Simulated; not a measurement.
# Tb2In2Ag4, PBE: a self-consistent calculation at fixed positions

Program: an electronic-structure code (development build), plane waves with its own PAW datasets. The cell matches entry 1509653 of the Crystallography Open Database, at 0.997 times its volume per atom.

## Input

Lengths are in Å, energies in eV and positions fractional. Keys for the starting density, mixing and convergence are left out.

```yaml
crystal:
  lattice:
    - [0.0, 6.88825922, 6.88825922]
    - [3.44412961, 0.0, 3.44412961]
    - [3.44412961, 3.44412961, 0.0]
  atoms:
    - { symbol: Tb, position: [0.25, 0.5, 0.5], spin: 6.0 }
    - { symbol: Tb, position: [0.75, 0.5, 0.5], spin: -6.0 }
    - { symbol: In, position: [0.0, 0.0, 0.0] }
    - { symbol: In, position: [0.5, 0.0, 0.0] }
    - { symbol: Ag, position: [0.125, 0.25, 0.25] }
    - { symbol: Ag, position: [0.625, 0.25, 0.25] }
    - { symbol: Ag, position: [0.375, 0.75, 0.75] }
    - { symbol: Ag, position: [0.875, 0.75, 0.75] }
kpoints:
  mp_grid: { grid: [3, 5, 5], shift: [0.5, 0.5, 0.5] }
magnetization:
  spin_polarized: true
scf:
  occupations: { method: fermi_dirac }
hamiltonian:
  pseudopotentials: { kind: paw }
  xc: pbe
basis:
  ecutwfc: 420
```

## Result

- Free energy: -61448.1142 eV per cell, -7681.0143 eV per atom (its zero depends on the PAW datasets)
- Energy extrapolated to zero smearing: -61447.9053 eV per cell
- Valence electrons: 140
- k-points at the start of the run: 24
- Spin: collinear
- Total spin moment of the cell: about 0.0 μB

Electrons near each atom are the smooth valence density's integral over a sphere (radii in Å: Tb 1.40, In 1.40, Ag 1.40). The spheres may overlap, only waves up to 11 Å⁻¹ are summed, and the values aren't ionic charges. The spin moments are the program's own, from other spheres that don't overlap.

| Atom | Electrons | Spin moment, μB |
|---|---|---|
| Tb 1 | 16.82 | 5.85 |
| Tb 2 | 16.82 | -5.85 |
| In 3 | 11.53 | 0.00 |
| In 4 | 11.53 | 0.00 |
| Ag 5 | 18.17 | 0.00 |
| Ag 6 | 18.17 | 0.00 |
| Ag 7 | 18.17 | 0.00 |
| Ag 8 | 18.17 | 0.00 |

Long-wave Fourier components of the smooth valence density, as its integral over the cell times exp(-iG·r), in electrons:

| h k l | d, Å | Re | Im |
|---|---|---|---|
| 0 1 0 | 3.977 | -9.04 | 0.00 |
| 2 0 0 | 3.977 | -9.04 | 0.00 |
| 0 0 1 | 3.977 | -9.04 | 0.00 |
| 2 1 1 | 3.977 | -9.04 | 0.00 |
| 2 1 0 | 3.444 | -13.0 | 0.00 |
| 0 1 1 | 3.444 | -13.0 | 0.00 |
| 2 0 1 | 3.444 | -13.0 | 0.00 |
| 2 -1 0 | 2.435 | 73.4 | 0.00 |
| 0 1 -1 | 2.435 | 73.4 | 0.00 |
| 2 0 -1 | 2.435 | 73.4 | 0.00 |
| 2 2 1 | 2.435 | 73.4 | 0.00 |
| 4 1 1 | 2.435 | 73.3 | 0.00 |
| 2 1 2 | 2.435 | 73.4 | 0.00 |
| 0 2 1 | 2.077 | -6.10 | 0.00 |

This state isn't known to be the ground state. An open f shell has many self-consistent states, and a run often ends in a higher one.
